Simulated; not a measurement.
# Co3YbB2MgLiInAu, a composed functional: a self-consistent calculation at fixed positions

Program: an electronic-structure code (development build), plane waves with its own PAW datasets. The cell is a stack of two films. It was generated, and needn't be a real material.

## Input

Lengths are in Å, energies in eV and positions fractional. Keys for the starting density, mixing and convergence are left out.

```yaml
crystal:
  lattice:
    - [4.748084, -0.061835, -0.019886]
    - [2.427591, -4.114671, 0.108001]
    - [-0.031556, -0.216113, 8.081366]
  atoms:
    - { symbol: Co, position: [0.374882, 0.909833, 0.30898] }
    - { symbol: Co, position: [0.935369, 0.34273, 0.306573] }
    - { symbol: Co, position: [0.863651, 0.905595, 0.335482] }
    - { symbol: Yb, position: [0.403898, 0.382597, 0.123567] }
    - { symbol: B, position: [0.080702, 0.982803, 0.123597] }
    - { symbol: B, position: [0.703893, 0.715227, 0.136357] }
    - { symbol: Mg, position: [0.532709, 0.904872, 0.89137] }
    - { symbol: Li, position: [0.437512, 0.965974, 0.576363] }
    - { symbol: In, position: [0.804569, 0.332049, 0.637482] }
    - { symbol: Au, position: [0.140768, 0.555722, 0.804809] }
kpoints:
  mp_grid: { grid: [5, 5, 3], shift: [0.5, 0.5, 0.0] }
magnetization:
  spin_polarized: false
scf:
  occupations: { method: fermi_dirac }
  lower_state_search: "off"
hamiltonian:
  pseudopotentials: { kind: paw }
  xc: { exchange: b88, correlation: pbe }
basis:
  ecutwfc: 420
```

## Result

- Free energy: -50479.4615 eV per cell, -5047.9461 eV per atom (its zero depends on the PAW datasets)
- Energy extrapolated to zero smearing: -50479.3032 eV per cell
- Valence electrons: 126
- k-points at the start of the run: 38
- Spin: not polarised

Electrons near each atom are the smooth valence density's integral over a sphere (radii in Å: Co 1.39, Yb 1.40, B 1.15, Mg 1.40, Li 1.40, In 1.40, Au 1.40). The spheres may overlap, only waves up to 11 Å⁻¹ are summed, and the values aren't ionic charges.

| Atom | Electrons |
|---|---|
| Co 1 | 17.59 |
| Co 2 | 17.40 |
| Co 3 | 16.94 |
| Yb 4 | 22.32 |
| B 5 | 2.73 |
| B 6 | 2.91 |
| Mg 7 | 9.26 |
| Li 8 | 2.98 |
| In 9 | 11.45 |
| Au 10 | 17.91 |

Long-wave Fourier components of the smooth valence density, as its integral over the cell times exp(-iG·r), in electrons:

| h k l | d, Å | Re | Im |
|---|---|---|---|
| 0 0 1 | 8.072 | 2.99 | -31.2 |
| 1 1 0 | 4.151 | -7.35 | 5.31 |
| 0 1 0 | 4.078 | -6.08 | -5.20 |
| 1 0 0 | 4.056 | 0.30 | -5.10 |
| 0 0 2 | 4.036 | -37.7 | 14.5 |
| 0 1 1 | 3.724 | -20.4 | -16.1 |
| 1 1 1 | 3.722 | -12.1 | 17.4 |
| 1 0 -1 | 3.677 | -20.0 | -21.7 |
| 1 1 -1 | 3.661 | 1.67 | 26.0 |
| 1 0 1 | 3.574 | -17.1 | -13.3 |
| 0 1 -1 | 3.561 | -8.32 | 14.6 |
| 0 1 2 | 2.952 | -22.3 | 22.0 |
| 1 1 2 | 2.923 | 12.4 | -13.8 |
| 1 0 -2 | 2.913 | -11.0 | -14.5 |

This state isn't known to be the ground state.
